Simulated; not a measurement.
# Na4C2O6, revPBE: a self-consistent calculation at fixed positions

Program: an electronic-structure code (development build), plane waves with its own PAW datasets. The cell is a slab in vacuum. It was generated, and needn't be a real material.

## Input

Lengths are in Å, energies in eV and positions fractional. Keys for the starting density, mixing and convergence are left out.

```yaml
crystal:
  lattice:
    - [5.157058, 0.0, 0.0]
    - [2.499474, 4.443014, 0.0]
    - [0.0, 0.0, 17.020009]
  atoms:
    - { symbol: Na, position: [0.070152, 0.016799, 0.12871] }
    - { symbol: Na, position: [0.125743, 0.093216, 0.315857] }
    - { symbol: Na, position: [0.787509, 0.723719, 0.228674] }
    - { symbol: Na, position: [0.364894, 0.337288, 0.045703] }
    - { symbol: C, position: [0.674025, 0.67573, 0.054401] }
    - { symbol: C, position: [0.438841, 0.382544, 0.223255] }
    - { symbol: O, position: [0.412407, 0.814763, 0.043424] }
    - { symbol: O, position: [0.298483, 0.663206, 0.236986] }
    - { symbol: O, position: [0.725707, 0.254213, 0.234022] }
    - { symbol: O, position: [0.83578, 0.387407, 0.034695] }
    - { symbol: O, position: [0.812218, 0.821042, 0.069006] }
    - { symbol: O, position: [0.305237, 0.255012, 0.196683] }
kpoints:
  mp_grid: { grid: [4, 4, 1], shift: [0.5, 0.0, 0.0] }
magnetization:
  spin_polarized: false
scf:
  occupations: { method: fermi_dirac }
  lower_state_search: "off"
hamiltonian:
  pseudopotentials: { kind: paw }
  xc: revpbe
basis:
  ecutwfc: 420
```

## Result

- Free energy: -9872.6554 eV per cell, -822.7213 eV per atom (its zero depends on the PAW datasets)
- Energy extrapolated to zero smearing: -9872.6094 eV per cell
- Valence electrons: 80
- k-points at the start of the run: 8
- Spin: not polarised

Electrons near each atom are the smooth valence density's integral over a sphere (radii in Å: Na 1.40, C 1.06, O 0.95). The spheres may overlap, only waves up to 11 Å⁻¹ are summed, and the values aren't ionic charges.

| Atom | Electrons |
|---|---|
| Na 1 | 8.54 |
| Na 2 | 8.25 |
| Na 3 | 8.23 |
| Na 4 | 8.22 |
| C 5 | 6.31 |
| C 6 | 6.19 |
| O 7 | 6.11 |
| O 8 | 6.01 |
| O 9 | 5.95 |
| O 10 | 5.87 |
| O 11 | 5.96 |
| O 12 | 6.03 |

Long-wave Fourier components of the smooth valence density, as its integral over the cell times exp(-iG·r), in electrons:

| h k l | d, Å | Re | Im |
|---|---|---|---|
| 0 0 1 | 17.020 | 36.8 | -53.8 |
| 0 0 2 | 8.510 | -9.73 | -28.5 |
| 0 0 3 | 5.673 | 5.69 | -0.30 |
| 1 0 0 | 4.495 | 1.18 | -3.51 |
| 0 1 0 | 4.443 | 2.68 | -3.17 |
| 1 1 0 | 4.426 | 1.59 | -6.03 |
| 1 0 1 | 4.346 | -8.04 | -0.95 |
| 1 0 -1 | 4.346 | -0.05 | 5.67 |
| 0 1 1 | 4.299 | -5.75 | -2.33 |
| 0 1 -1 | 4.299 | 0.27 | 5.75 |
| 1 1 1 | 4.283 | -5.23 | -3.69 |
| 1 1 -1 | 4.283 | -0.49 | 2.95 |
| 0 0 4 | 4.255 | 20.5 | -15.8 |
| 1 0 2 | 3.974 | -2.53 | 5.31 |

This state isn't known to be the ground state.
